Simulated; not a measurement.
# C4O4, PBE: a self-consistent calculation at fixed positions

Program: an electronic-structure code (development build), plane waves with its own PAW datasets. The cell is strained, with displaced atoms. It was generated, and needn't be a real material.

## Input

Lengths are in Å, energies in eV and positions fractional. Keys for the starting density, mixing and convergence are left out.

```yaml
crystal:
  lattice:
    - [5.8425206, -0.15534012, -0.0066028]
    - [-0.15534012, 5.86385713, 0.10941196]
    - [-0.0066028, 0.10941196, 5.76549359]
  atoms:
    - { symbol: C, position: [0.95329646, 0.96097475, 0.95131692] }
    - { symbol: C, position: [0.54099954, 0.01796036, 0.46730148] }
    - { symbol: C, position: [0.44811774, 0.52680187, 0.04018016] }
    - { symbol: C, position: [0.04748767, 0.4637141, 0.54544223] }
    - { symbol: O, position: [0.05346705, 0.04733277, 0.06621981] }
    - { symbol: O, position: [0.44204405, 0.93143384, 0.55841172] }
    - { symbol: O, position: [0.56080617, 0.4382128, 0.93941172] }
    - { symbol: O, position: [0.94936241, 0.56646338, 0.42449051] }
kpoints:
  mp_grid: { grid: [3, 3, 3], shift: [0.0, 0.0, 0.5] }
magnetization:
  spin_polarized: false
scf:
  occupations: { method: fermi_dirac }
  lower_state_search: "off"
hamiltonian:
  pseudopotentials: { kind: paw }
  xc: pbe
basis:
  ecutwfc: 420
```

## Result

- Free energy: -3259.2831 eV per cell, -407.4104 eV per atom (its zero depends on the PAW datasets)
- Energy extrapolated to zero smearing: -3259.2831 eV per cell
- Valence electrons: 40
- k-points at the start of the run: 14
- Spin: not polarised

Electrons near each atom are the smooth valence density's integral over a sphere (radii in Å: C 1.06, O 0.95). The spheres may overlap, only waves up to 11 Å⁻¹ are summed, and the values aren't ionic charges.

| Atom | Electrons |
|---|---|
| C 1 | 5.45 |
| C 2 | 6.16 |
| C 3 | 5.22 |
| C 4 | 5.00 |
| O 5 | 6.24 |
| O 6 | 6.51 |
| O 7 | 6.16 |
| O 8 | 6.08 |

Long-wave Fourier components of the smooth valence density, as its integral over the cell times exp(-iG·r), in electrons:

| h k l | d, Å | Re | Im |
|---|---|---|---|
| 0 1 0 | 5.854 | 0.20 | 1.05 |
| 1 0 0 | 5.836 | 0.17 | -0.18 |
| 0 0 1 | 5.762 | 0.03 | -0.31 |
| 1 -1 0 | 4.247 | -0.09 | -3.21 |
| 0 1 1 | 4.186 | -0.09 | -4.44 |
| 1 0 -1 | 4.102 | 0.39 | 4.92 |
| 1 0 1 | 4.099 | 0.19 | -4.05 |
| 0 1 -1 | 4.032 | -0.68 | -4.84 |
| 1 1 0 | 4.028 | 0.31 | -2.61 |
| 1 -1 -1 | 3.465 | 24.3 | -0.50 |
| 1 -1 1 | 3.374 | 23.1 | -1.43 |
| 1 1 1 | 3.341 | 23.7 | 1.56 |
| 1 1 -1 | 3.263 | 23.1 | -0.19 |
| 0 2 0 | 2.927 | 20.1 | 1.43 |

This state isn't known to be the ground state.
